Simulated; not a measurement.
# Co4Si4O12, PBE +U: a self-consistent calculation at fixed positions

Program: an electronic-structure code (development build), plane waves with its own PAW datasets. The cell is a known structure type with other elements put in, at an estimated volume. It was generated, and needn't be a real material.

## Input

Lengths are in Å, energies in eV and positions fractional. Keys for the starting density, mixing and convergence are left out.

```yaml
crystal:
  lattice:
    - [5.00032025, 2.71689705, 0.0]
    - [5.00032025, -2.71689705, -2.47486603]
    - [0.0, 5.4337941, -2.47486603]
  atoms:
    - { symbol: Co, position: [0.0, 0.5, 0.5], spin: 3.0 }
    - { symbol: Co, position: [0.5, 0.0, 0.0], spin: 3.0 }
    - { symbol: Co, position: [0.25, 0.25, 0.75], spin: -3.0 }
    - { symbol: Co, position: [0.75, 0.75, 0.25], spin: -3.0 }
    - { symbol: Si, position: [0.0, 0.0, 0.0] }
    - { symbol: Si, position: [0.5, 0.5, 0.5] }
    - { symbol: Si, position: [0.0, 0.0, 0.5] }
    - { symbol: Si, position: [0.5, 0.5, 0.0] }
    - { symbol: O, position: [0.351, 0.649, 0.351] }
    - { symbol: O, position: [0.851, 0.149, 0.851] }
    - { symbol: O, position: [0.149, 0.851, 0.149] }
    - { symbol: O, position: [0.649, 0.351, 0.649] }
    - { symbol: O, position: [0.254, 0.418, 0.082] }
    - { symbol: O, position: [0.754, 0.918, 0.582] }
    - { symbol: O, position: [0.246, 0.082, 0.418] }
    - { symbol: O, position: [0.746, 0.582, 0.918] }
    - { symbol: O, position: [0.4225, 0.8075, 0.6925] }
    - { symbol: O, position: [0.9225, 0.3075, 0.1925] }
    - { symbol: O, position: [0.0775, 0.6925, 0.8075] }
    - { symbol: O, position: [0.5775, 0.1925, 0.3075] }
kpoints:
  mp_grid: { grid: [5, 4, 4], shift: [0.5, 0.0, 0.0] }
magnetization:
  spin_polarized: true
scf:
  occupations: { method: gaussian, width: 0.1675 }
hamiltonian:
  pseudopotentials: { kind: paw }
  xc: pbe
  hubbard:
    projectors: all-electron-ortho-atomic
    sites: [{ species: Co, l: d, u_eff: 4.15 }]
basis:
  ecutwfc: 420
```

## Result

- Free energy: -29846.0816 eV per cell, -1492.3041 eV per atom (its zero depends on the PAW datasets)
- Energy extrapolated to zero smearing: -29846.0816 eV per cell
- Valence electrons: 156
- k-points at the start of the run: 42
- Spin: collinear
- Total spin moment of the cell: about 0.0 μB

Electrons near each atom are the smooth valence density's integral over a sphere (radii in Å: Co 1.39, Si 1.40, O 0.95). The spheres may overlap, only waves up to 11 Å⁻¹ are summed, and the values aren't ionic charges. The spin moments are the program's own, from other spheres that don't overlap.

| Atom | Electrons | Spin moment, μB |
|---|---|---|
| Co 1 | 16.98 | 2.50 |
| Co 2 | 16.98 | 2.50 |
| Co 3 | 16.98 | -2.50 |
| Co 4 | 16.98 | -2.50 |
| Si 5 | 9.12 | 0.00 |
| Si 6 | 9.12 | 0.00 |
| Si 7 | 9.47 | 0.00 |
| Si 8 | 9.47 | 0.00 |
| O 9 | 6.29 | 0.00 |
| O 10 | 6.29 | 0.00 |
| O 11 | 6.29 | 0.00 |
| O 12 | 6.29 | 0.00 |
| O 13 | 6.04 | 0.00 |
| O 14 | 6.04 | 0.00 |
| O 15 | 6.04 | 0.00 |
| O 16 | 6.04 | 0.00 |
| O 17 | 6.07 | 0.00 |
| O 18 | 6.07 | 0.00 |
| O 19 | 6.07 | 0.00 |
| O 20 | 6.07 | 0.00 |

Long-wave Fourier components of the smooth valence density, as the integral over the cell of the density times exp(-iG·r), in electrons:

| h k l | d, Å | Re | Im |
|---|---|---|---|
| 1 1 0 | 5.000 | -35.8 | 0.00 |
| 0 1 -1 | 4.774 | -1.40 | 0.00 |
| 1 0 1 | 4.774 | -1.40 | 0.00 |
| 1 2 -1 | 2.841 | 2.61 | 0.00 |
| 2 1 1 | 2.841 | 2.61 | 0.00 |
| 1 -1 2 | 2.717 | -24.5 | 0.00 |
| 2 2 0 | 2.500 | 39.0 | 0.00 |
| 0 1 1 | 2.475 | 29.3 | 0.00 |
| 0 2 -2 | 2.387 | 27.9 | 0.00 |
| 2 0 2 | 2.387 | 27.9 | 0.00 |
| 1 0 -1 | 2.218 | -22.6 | 0.00 |
| 1 2 1 | 2.218 | -22.6 | 0.00 |
| 0 0 2 | 2.197 | -6.44 | 0.00 |
| 0 2 0 | 2.197 | -6.44 | 0.00 |

This state isn't known to be the ground state.
